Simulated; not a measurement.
# N4Be4Ce2, LDA: a self-consistent calculation at fixed positions

Program: an electronic-structure code (development build), plane waves with its own PAW datasets. The cell is a known structure type with other elements put in, then strained and with its atoms displaced. It was generated, and needn't be a real material.

## Input

Lengths are in Å, energies in eV and positions fractional. Keys for the starting density, mixing and convergence are left out.

```yaml
crystal:
  lattice:
    - [-2.810207, 2.878618, 3.523678]
    - [2.915021, -2.9427, 3.660213]
    - [2.811164, 2.943658, -3.575482]
  atoms:
    - { symbol: "N", position: [0.352034, 0.833303, 0.163205] }
    - { symbol: "N", position: [0.782626, 0.624785, 0.408211] }
    - { symbol: "N", position: [0.667272, 0.161834, 0.809875] }
    - { symbol: "N", position: [0.103223, 0.371317, 0.532182] }
    - { symbol: Be, position: [0.905737, 0.404055, 0.279611] }
    - { symbol: Be, position: [0.361429, 0.123357, 0.535898] }
    - { symbol: Be, position: [0.173332, 0.680034, 0.780575] }
    - { symbol: Be, position: [0.656557, 0.85855, 0.518317] }
    - { symbol: Ce, position: [0.265718, 0.28729, 0.044277] }
    - { symbol: Ce, position: [0.729756, 0.696092, 0.956897] }
kpoints:
  mp_grid: { grid: [4, 4, 5], shift: [0.5, 0.0, 0.5] }
magnetization:
  spin_polarized: false
scf:
  occupations: { method: cold, width: 0.1013 }
  lower_state_search: "off"
hamiltonian:
  pseudopotentials: { kind: paw }
  xc: lda
basis:
  ecutwfc: 420
```

## Result

- Free energy: -14649.8888 eV per cell, -1464.9889 eV per atom (its zero depends on the PAW datasets)
- Energy extrapolated to zero smearing: -14649.8822 eV per cell
- Valence electrons: 52
- k-points at the start of the run: 40
- Spin: not polarised

Electrons near each atom are the smooth valence density's integral over a sphere (radii in Å: N 1.02, Be 1.31, Ce 1.40). The spheres may overlap, only waves up to 11 Å⁻¹ are summed, and the values aren't ionic charges.

| Atom | Electrons |
|---|---|
| N 1 | 4.87 |
| N 2 | 5.09 |
| N 3 | 4.93 |
| N 4 | 5.04 |
| Be 5 | 4.53 |
| Be 6 | 2.84 |
| Be 7 | 3.96 |
| Be 8 | 3.67 |
| Ce 9 | 9.44 |
| Ce 10 | 9.42 |

Long-wave Fourier components of the smooth valence density, as its integral over the cell times exp(-iG·r), in electrons:

| h k l | d, Å | Re | Im |
|---|---|---|---|
| 0 1 -1 | 4.562 | -1.50 | -0.75 |
| 0 1 0 | 4.542 | -5.94 | 0.23 |
| 1 0 0 | 4.483 | -2.04 | 1.60 |
| 1 0 -1 | 4.413 | -0.68 | -1.56 |
| 0 0 1 | 4.083 | 7.41 | -0.86 |
| 1 -1 0 | 4.080 | 5.40 | 0.74 |
| 1 1 -1 | 3.590 | 6.76 | -0.74 |
| 1 -1 1 | 2.911 | 2.35 | -2.41 |
| 1 -1 -1 | 2.862 | 5.29 | 0.35 |
| 0 2 -1 | 2.741 | -12.0 | -0.64 |
| 1 1 0 | 2.708 | -10.8 | -2.89 |
| 1 1 -2 | 2.685 | -10.8 | -1.36 |
| 2 0 -1 | 2.652 | -13.6 | 1.47 |
| 1 -2 1 | 2.463 | 6.16 | 3.18 |

This state isn't known to be the ground state.
